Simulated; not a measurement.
# F6AgSn, PBE: a self-consistent calculation at fixed positions

Program: an electronic-structure code (development build), plane waves with its own PAW datasets. The cell matches entry 1509332 of the Crystallography Open Database, at 0.994 times its volume per atom.

## Input

Lengths are in Å, energies in eV and positions fractional. Keys for the starting density, mixing and convergence are left out.

```yaml
crystal:
  lattice:
    - [5.19434, 0.0, 0.0]
    - [-2.524355, 4.595573, 0.0]
    - [0.068682, -2.740653, 4.907733]
  atoms:
    - { symbol: F, position: [0.2508, 0.8537, 0.7367] }
    - { symbol: F, position: [0.7492, 0.1463, 0.2633] }
    - { symbol: F, position: [0.5758, 0.4399, 0.7232] }
    - { symbol: F, position: [0.4242, 0.5601, 0.2768] }
    - { symbol: F, position: [0.8644, 0.1243, 0.7376] }
    - { symbol: F, position: [0.1356, 0.8757, 0.2624] }
    - { symbol: Ag, position: [0.0, 0.0, 0.0] }
    - { symbol: Sn, position: [0.5, 0.0, 0.5] }
kpoints:
  mp_grid: { grid: [4, 5, 4], shift: [0.5, 0.0, 0.0] }
magnetization:
  spin_polarized: false
scf:
  occupations: { method: fermi_dirac }
  lower_state_search: "off"
hamiltonian:
  pseudopotentials: { kind: paw }
  xc: pbe
basis:
  ecutwfc: 420
```

## Result

- Free energy: -18463.4973 eV per cell, -2307.9372 eV per atom (its zero depends on the PAW datasets)
- Energy extrapolated to zero smearing: -18463.4299 eV per cell
- Valence electrons: 75
- k-points at the start of the run: 40
- Spin: not polarised

Electrons near each atom are the smooth valence density's integral over a sphere (radii in Å: F 0.96, Ag 1.40, Sn 1.40). The spheres may overlap, only waves up to 11 Å⁻¹ are summed, and the values aren't ionic charges.

| Atom | Electrons |
|---|---|
| F 1 | 6.72 |
| F 2 | 6.72 |
| F 3 | 6.73 |
| F 4 | 6.73 |
| F 5 | 6.73 |
| F 6 | 6.73 |
| Ag 7 | 17.94 |
| Sn 8 | 13.04 |

Long-wave Fourier components of the smooth valence density, as its integral over the cell times exp(-iG·r), in electrons:

| h k l | d, Å | Re | Im |
|---|---|---|---|
| 0 0 1 | 4.908 | 0.89 | 0.00 |
| 1 0 0 | 4.410 | 2.05 | 0.00 |
| 1 -1 0 | 4.311 | 2.58 | 0.00 |
| 0 1 -1 | 4.299 | 2.24 | 0.00 |
| 0 1 0 | 4.012 | 28.9 | 0.00 |
| 1 -1 1 | 3.813 | 27.5 | 0.00 |
| 1 0 -1 | 3.780 | 27.3 | 0.00 |
| 1 0 1 | 2.937 | 19.0 | 0.00 |
| 1 -1 -1 | 2.864 | 15.6 | 0.00 |
| 0 1 -2 | 2.783 | 16.1 | 0.00 |
| 1 1 -1 | 2.651 | 9.07 | 0.00 |
| 1 -2 1 | 2.618 | 1.67 | 0.00 |
| 2 -1 0 | 2.596 | 2.09 | 0.00 |
| 0 1 1 | 2.555 | 7.27 | 0.00 |

This state isn't known to be the ground state.
